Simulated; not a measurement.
# Rh4Lu2InSb, a composed functional: a self-consistent calculation at fixed positions

Program: an electronic-structure code (development build), plane waves with its own PAW datasets. The cell is a stack of two films. It was generated, and needn't be a real material.

## Input

Lengths are in Å, energies in eV and positions fractional. Keys for the starting density, mixing and convergence are left out.

```yaml
crystal:
  lattice:
    - [4.959383, 0.011498, -0.102584]
    - [2.489649, 4.240322, -0.060073]
    - [-0.189805, -0.01876, 9.113782]
  atoms:
    - { symbol: Rh, position: [0.131335, 0.120704, 0.239336] }
    - { symbol: Rh, position: [0.134048, 0.57512, 0.23142] }
    - { symbol: Rh, position: [0.621427, 0.099215, 0.24289] }
    - { symbol: Rh, position: [0.254385, 0.277202, 0.500403] }
    - { symbol: Lu, position: [0.60997, 0.610165, 0.429781] }
    - { symbol: Lu, position: [0.563609, 0.665234, 0.034213] }
    - { symbol: In, position: [0.87401, 0.342629, 0.72416] }
    - { symbol: Sb, position: [0.245967, 0.655078, 0.803042] }
kpoints:
  mp_grid: { grid: [4, 4, 2], shift: [0.0, 0.0, 0.5] }
magnetization:
  spin_polarized: false
scf:
  occupations: { method: fermi_dirac }
  lower_state_search: "off"
hamiltonian:
  pseudopotentials: { kind: paw }
  xc: { exchange: b88, correlation: lyp }
basis:
  ecutwfc: 420
```

## Result

- Free energy: -67295.3569 eV per cell, -8411.9196 eV per atom (its zero depends on the PAW datasets)
- Energy extrapolated to zero smearing: -67295.2157 eV per cell
- Valence electrons: 146
- k-points at the start of the run: 16
- Spin: not polarised

Electrons near each atom are the smooth valence density's integral over a sphere (radii in Å: Rh 1.40, Lu 1.40, In 1.40, Sb 1.40). The spheres may overlap, only waves up to 11 Å⁻¹ are summed, and the values aren't ionic charges.

| Atom | Electrons |
|---|---|
| Rh 1 | 16.68 |
| Rh 2 | 16.65 |
| Rh 3 | 16.57 |
| Rh 4 | 16.21 |
| Lu 5 | 22.92 |
| Lu 6 | 22.94 |
| In 7 | 11.56 |
| Sb 8 | 13.26 |

Long-wave Fourier components of the smooth valence density, as its integral over the cell times exp(-iG·r), in electrons:

| h k l | d, Å | Re | Im |
|---|---|---|---|
| 0 0 1 | 9.108 | -8.14 | -38.1 |
| 0 0 2 | 4.554 | -13.5 | 5.02 |
| 1 1 0 | 4.286 | -1.49 | -27.4 |
| 1 0 0 | 4.269 | -19.1 | -7.73 |
| 0 1 0 | 4.234 | -31.0 | 7.43 |
| 1 1 -1 | 3.936 | 11.3 | -13.2 |
| 1 0 -1 | 3.917 | -4.14 | -6.02 |
| 0 1 -1 | 3.846 | 6.85 | 32.0 |
| 0 1 1 | 3.834 | 2.32 | 11.2 |
| 1 1 1 | 3.823 | 16.4 | 14.2 |
| 1 0 1 | 3.816 | -2.78 | 11.9 |
| 1 1 -2 | 3.182 | -11.6 | -38.8 |
| 1 0 -2 | 3.168 | -35.1 | 20.1 |
| 0 1 -2 | 3.107 | -8.11 | 27.3 |

This state isn't known to be the ground state.
